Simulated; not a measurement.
# KRh2P2, a composed functional: a self-consistent calculation at fixed positions

Program: an electronic-structure code (development build), plane waves with its own PAW datasets. The cell is strained, with displaced atoms. It was generated, and needn't be a real material.

## Input

Lengths are in Å, energies in eV and positions fractional. Keys for the starting density, mixing and convergence are left out.

```yaml
crystal:
  lattice:
    - [-0.077816, 4.001065, 0.121061]
    - [3.770916, -0.077816, -0.026919]
    - [1.891551, 1.759242, -6.591465]
  atoms:
    - { symbol: K, position: [0.996945, 0.004582, 0.044362] }
    - { symbol: Rh, position: [0.721919, 0.296103, 0.492827], spin: 1.0 }
    - { symbol: Rh, position: [0.190604, 0.806722, 0.508658], spin: -1.0 }
    - { symbol: P, position: [0.415514, 0.32441, 0.293559] }
    - { symbol: P, position: [0.589165, 0.617039, 0.72357] }
kpoints:
  mp_grid: { grid: [3, 3, 2], shift: [0, 0, 0] }
magnetization:
  spin_polarized: true
scf:
  occupations: { method: methfessel_paxton, width: 0.028 }
hamiltonian:
  pseudopotentials: { kind: paw }
  xc: { preset: r2scan0, exx: 0.152 }
basis:
  ecutwfc: 500
```

## Result

The hybrid ran on the mesh above. Its free energy and density were then corrected to a 5×5×3 mesh, by adding the change that an r2SCAN run showed between the two meshes.

- Free energy: -15891.5348 eV per cell, -3178.3070 eV per atom (its zero depends on the PAW datasets)
- Valence electrons: 53
- k-points at the start of the run: 10
- Spin: collinear
- Total spin moment of the cell: about 0.0 μB

Electrons near each atom are the smooth valence density's integral over a sphere (radii in Å: K 1.40, Rh 1.40, P 1.39). The spheres may overlap, only waves up to 11 Å⁻¹ are summed, and the values aren't ionic charges. The spin moments are the program's own, from other spheres that don't overlap.

| Atom | Electrons | Spin moment, μB |
|---|---|---|
| K 1 | 7.88 | 0.00 |
| Rh 2 | 16.73 | -0.03 |
| Rh 3 | 16.56 | -0.06 |
| P 4 | 5.29 | -0.01 |
| P 5 | 4.63 | -0.02 |

Long-wave Fourier components of the smooth valence density, as its integral over the cell times exp(-iG·r), in electrons:

| h k l | d, Å | Re | Im |
|---|---|---|---|
| 0 0 1 | 6.629 | -25.0 | -1.88 |
| 1 0 0 | 3.889 | 3.87 | 0.82 |
| 1 0 1 | 3.761 | 3.00 | -1.75 |
| 0 1 1 | 3.636 | 0.45 | -1.50 |
| 0 1 0 | 3.613 | 3.69 | -0.96 |
| 0 0 2 | 3.314 | 23.7 | -2.62 |
| 1 0 -1 | 3.056 | 4.29 | 0.73 |
| 0 1 2 | 2.885 | 9.36 | -3.38 |
| 1 0 2 | 2.878 | 7.13 | -2.86 |
| 0 1 -1 | 2.850 | 7.55 | 1.72 |
| 1 -1 0 | 2.796 | -9.03 | -11.7 |
| 1 1 1 | 2.688 | -12.5 | 0.03 |
| 1 -1 -1 | 2.625 | 19.9 | 12.0 |
| 1 -1 1 | 2.530 | 18.0 | 9.60 |

This state isn't known to be the ground state.
